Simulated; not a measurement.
# F6B, a composed functional: a self-consistent calculation at fixed positions

Program: an electronic-structure code (development build), plane waves with its own PAW datasets. The cell is a crystal's, with a point defect. It was generated, and needn't be a real material.

## Input

Lengths are in Å, energies in eV and positions fractional. Keys for the starting density, mixing and convergence are left out.

```yaml
crystal:
  lattice:
    - [3.40803, 1.915112, 2.226095]
    - [-3.381876, 1.955297, 2.150906]
    - [0.047878, -3.99722, 2.300048]
  atoms:
    - { symbol: F, position: [0.238366, 0.319058, 0.939568] }
    - { symbol: F, position: [0.92706, 0.23645, 0.314818] }
    - { symbol: F, position: [0.324806, 0.920496, 0.244867] }
    - { symbol: F, position: [0.765257, 0.670475, 0.067824] }
    - { symbol: F, position: [0.060251, 0.762514, 0.680037] }
    - { symbol: F, position: [0.677722, 0.070311, 0.763237] }
    - { symbol: B, position: [0.511388, 0.50996, 0.501969] }
kpoints:
  mp_grid: { grid: [4, 4, 4], shift: [0.5, 0.5, 0.5] }
magnetization:
  spin_polarized: false
scf:
  occupations: { method: methfessel_paxton, width: 0.2821 }
  lower_state_search: "off"
hamiltonian:
  pseudopotentials: { kind: paw }
  xc: { exchange: r2scan, correlation: pbe }
basis:
  ecutwfc: 500
```

## Result

- Free energy: -4989.1843 eV per cell, -712.7406 eV per atom (its zero depends on the PAW datasets)
- Energy extrapolated to zero smearing: -4989.1613 eV per cell
- Valence electrons: 45
- k-points at the start of the run: 32
- Spin: not polarised

Electrons near each atom are the smooth valence density's integral over a sphere (radii in Å: F 0.96, B 1.15). The spheres may overlap, only waves up to 11 Å⁻¹ are summed, and the values aren't ionic charges.

| Atom | Electrons |
|---|---|
| F 1 | 6.36 |
| F 2 | 6.37 |
| F 3 | 6.37 |
| F 4 | 6.36 |
| F 5 | 6.37 |
| F 6 | 6.37 |
| B 7 | 1.39 |

Long-wave Fourier components of the smooth valence density, as its integral over the cell times exp(-iG·r), in electrons:

| h k l | d, Å | Re | Im |
|---|---|---|---|
| 0 0 1 | 4.517 | 5.53 | -0.35 |
| 1 0 0 | 4.405 | 5.36 | 0.59 |
| 0 1 0 | 4.347 | 5.02 | 0.24 |
| 0 1 -1 | 3.433 | -2.29 | -0.91 |
| 1 0 -1 | 3.399 | -1.19 | -0.14 |
| 1 -1 0 | 3.394 | -2.25 | -0.24 |
| 1 0 1 | 2.955 | -4.05 | 0.09 |
| 0 1 1 | 2.899 | -4.50 | -0.23 |
| 1 1 0 | 2.862 | -3.85 | -0.10 |
| 1 -1 1 | 2.744 | 8.76 | 0.56 |
| 1 -1 -1 | 2.684 | 7.47 | -0.41 |
| 1 1 -1 | 2.672 | 8.27 | 0.40 |
| 0 0 2 | 2.259 | -7.99 | -0.03 |
| 1 1 1 | 2.224 | -26.0 | -0.40 |

This state isn't known to be the ground state.
